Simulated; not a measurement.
# Bi2Pt2O10As2, a composed functional: a self-consistent calculation at fixed positions

Program: an electronic-structure code (development build), plane waves with its own PAW datasets. The cell is a known structure type with other elements put in, at an estimated volume. It was generated, and needn't be a real material.

## Input

Lengths are in Å, energies in eV and positions fractional. Keys for the starting density, mixing and convergence are left out.

```yaml
crystal:
  lattice:
    - [3.893659, 5.598846, 0.0]
    - [-3.693438, 5.598846, 0.0]
    - [-1.868245, -0.551333, 4.906253]
  atoms:
    - { symbol: Bi, position: [0.9552, 0.275, 0.8972] }
    - { symbol: Bi, position: [0.0448, 0.725, 0.1028] }
    - { symbol: Pt, position: [0.725, 0.1388, 0.323] }
    - { symbol: Pt, position: [0.275, 0.8612, 0.677] }
    - { symbol: O, position: [0.926, 0.003, 0.7331] }
    - { symbol: O, position: [0.074, 0.997, 0.2669] }
    - { symbol: As, position: [0.3761, 0.3219, 0.6492] }
    - { symbol: As, position: [0.6239, 0.6781, 0.3508] }
    - { symbol: O, position: [0.236, 0.555, 0.614] }
    - { symbol: O, position: [0.764, 0.445, 0.386] }
    - { symbol: O, position: [0.2954, 0.1625, 0.757] }
    - { symbol: O, position: [0.7046, 0.8375, 0.243] }
    - { symbol: O, position: [0.458, 0.25, 0.399] }
    - { symbol: O, position: [0.542, 0.75, 0.601] }
    - { symbol: O, position: [0.5919, 0.2893, 0.9002] }
    - { symbol: O, position: [0.4081, 0.7107, 0.0998] }
kpoints:
  mp_grid: { grid: [3, 3, 4], shift: [0.0, 0.0, 0.0] }
magnetization:
  spin_polarized: false
scf:
  occupations: { method: fermi_dirac, width: 0.0572 }
  lower_state_search: "off"
hamiltonian:
  pseudopotentials: { kind: paw }
  xc:
    exchange: { pbe: { weight: 1.0, kappa: 0.575, mu: 0.2005 } }
    correlation: pbesol
basis:
  ecutwfc: 420
```

## Result

- Free energy: -65078.8577 eV per cell, -4067.4286 eV per atom (its zero depends on the PAW datasets)
- Energy extrapolated to zero smearing: -65078.8221 eV per cell
- Valence electrons: 156
- k-points at the start of the run: 19
- Spin: not polarised

Electrons near each atom are the smooth valence density's integral over a sphere (radii in Å: Bi 1.40, Pt 1.40, O 0.95, As 1.40). The spheres may overlap, only waves up to 11 Å⁻¹ are summed, and the values aren't ionic charges.

| Atom | Electrons |
|---|---|
| Bi 1 | 12.69 |
| Bi 2 | 12.69 |
| Pt 3 | 17.24 |
| Pt 4 | 17.24 |
| O 5 | 5.66 |
| O 6 | 5.66 |
| As 7 | 19.52 |
| As 8 | 19.52 |
| O 9 | 6.15 |
| O 10 | 6.15 |
| O 11 | 6.06 |
| O 12 | 6.06 |
| O 13 | 5.95 |
| O 14 | 5.95 |
| O 15 | 5.93 |
| O 16 | 5.93 |

Long-wave Fourier components of the smooth valence density, as its integral over the cell times exp(-iG·r), in electrons:

| h k l | d, Å | Re | Im |
|---|---|---|---|
| 0 1 0 | 6.045 | 8.55 | 0.00 |
| 1 0 0 | 5.921 | -12.5 | 0.00 |
| 1 1 0 | 5.564 | 22.0 | 0.00 |
| 0 0 1 | 4.906 | -18.3 | 0.00 |
| 1 0 -1 | 4.681 | -14.7 | 0.00 |
| 0 1 1 | 4.358 | 17.3 | 0.00 |
| 1 1 -1 | 3.902 | -2.24 | 0.00 |
| 1 -1 0 | 3.547 | 1.95 | 0.00 |
| 1 -1 -1 | 3.529 | -15.0 | 0.00 |
| 1 1 1 | 3.491 | 8.22 | 0.00 |
| 0 1 -1 | 3.427 | -14.9 | 0.00 |
| 1 2 0 | 3.318 | 36.8 | 0.00 |
| 2 1 0 | 3.256 | 16.2 | 0.00 |
| 1 0 1 | 3.253 | 58.2 | 0.00 |

This state isn't known to be the ground state.
